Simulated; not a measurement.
# Li4Pb2Cd2La2Os4, LDA: a self-consistent calculation at fixed positions

Program: an electronic-structure code (development build), plane waves with its own PAW datasets. The cell is a stack of two films. It was generated, and needn't be a real material.

## Input

Lengths are in Å, energies in eV and positions fractional. Keys for the starting density, mixing and convergence are left out.

```yaml
crystal:
  lattice:
    - [5.328842, 0.196246, 0.088855]
    - [2.494467, -4.392965, 0.101951]
    - [0.221866, -0.165852, 12.782225]
  atoms:
    - { symbol: Li, position: [0.931567, 0.8197, 0.16613] }
    - { symbol: Li, position: [0.313473, 0.138368, 0.430625] }
    - { symbol: Pb, position: [0.563586, 0.468424, 0.102948] }
    - { symbol: Pb, position: [0.92366, 0.745551, 0.361895] }
    - { symbol: Cd, position: [0.36406, 0.013181, 0.059289] }
    - { symbol: Cd, position: [0.567429, 0.399401, 0.296393] }
    - { symbol: Li, position: [0.251558, 0.137686, 0.23633] }
    - { symbol: Li, position: [0.643327, 0.410713, 0.503719] }
    - { symbol: La, position: [0.822404, 0.341419, 0.782466] }
    - { symbol: La, position: [0.111003, 0.704677, 0.915431] }
    - { symbol: Os, position: [0.262129, 0.870242, 0.643047] }
    - { symbol: Os, position: [0.258273, 0.381016, 0.633395] }
    - { symbol: Os, position: [0.454732, 0.943138, 0.846663] }
    - { symbol: Os, position: [0.779856, 0.784368, 0.65296] }
kpoints:
  mp_grid: { grid: [4, 4, 2], shift: [0.0, 0.5, 0.0] }
magnetization:
  spin_polarized: false
scf:
  occupations: { method: gaussian, width: 0.0249 }
  lower_state_search: "off"
hamiltonian:
  pseudopotentials: { kind: paw }
  xc: lda
basis:
  ecutwfc: 420
```

## Result

- Free energy: -96867.8870 eV per cell, -6919.1348 eV per atom (its zero depends on the PAW datasets)
- Energy extrapolated to zero smearing: -96867.8854 eV per cell
- Valence electrons: 166
- k-points at the start of the run: 16
- Spin: not polarised

Electrons near each atom are the smooth valence density's integral over a sphere (radii in Å: Li 1.40, Pb 1.40, Cd 1.40, La 1.40, Os 1.40). The spheres may overlap, only waves up to 11 Å⁻¹ are summed, and the values aren't ionic charges.

| Atom | Electrons |
|---|---|
| Li 1 | 2.70 |
| Li 2 | 2.64 |
| Pb 3 | 12.32 |
| Pb 4 | 12.06 |
| Cd 5 | 19.03 |
| Cd 6 | 18.94 |
| Li 7 | 2.76 |
| Li 8 | 2.66 |
| La 9 | 8.48 |
| La 10 | 8.35 |
| Os 11 | 14.84 |
| Os 12 | 14.89 |
| Os 13 | 14.79 |
| Os 14 | 14.89 |

Long-wave Fourier components of the smooth valence density, as its integral over the cell times exp(-iG·r), in electrons:

| h k l | d, Å | Re | Im |
|---|---|---|---|
| 0 0 1 | 12.773 | 1.74 | 13.8 |
| 0 0 2 | 6.387 | -18.1 | -19.5 |
| 1 0 0 | 4.730 | -30.0 | -12.9 |
| 0 1 0 | 4.481 | 2.68 | 12.2 |
| 1 0 1 | 4.461 | -4.62 | 3.48 |
| 1 1 0 | 4.428 | -6.87 | -3.75 |
| 1 0 -1 | 4.412 | -31.4 | -20.7 |
| 0 1 1 | 4.265 | 0.36 | 13.7 |
| 0 0 3 | 4.258 | 35.2 | 0.83 |
| 1 1 1 | 4.240 | 8.52 | -42.2 |
| 0 1 -1 | 4.192 | 31.2 | -19.6 |
| 1 1 -1 | 4.128 | -10.3 | 2.23 |
| 1 0 2 | 3.832 | -16.8 | -9.76 |
| 1 0 -2 | 3.771 | 18.3 | -24.2 |

This state isn't known to be the ground state.
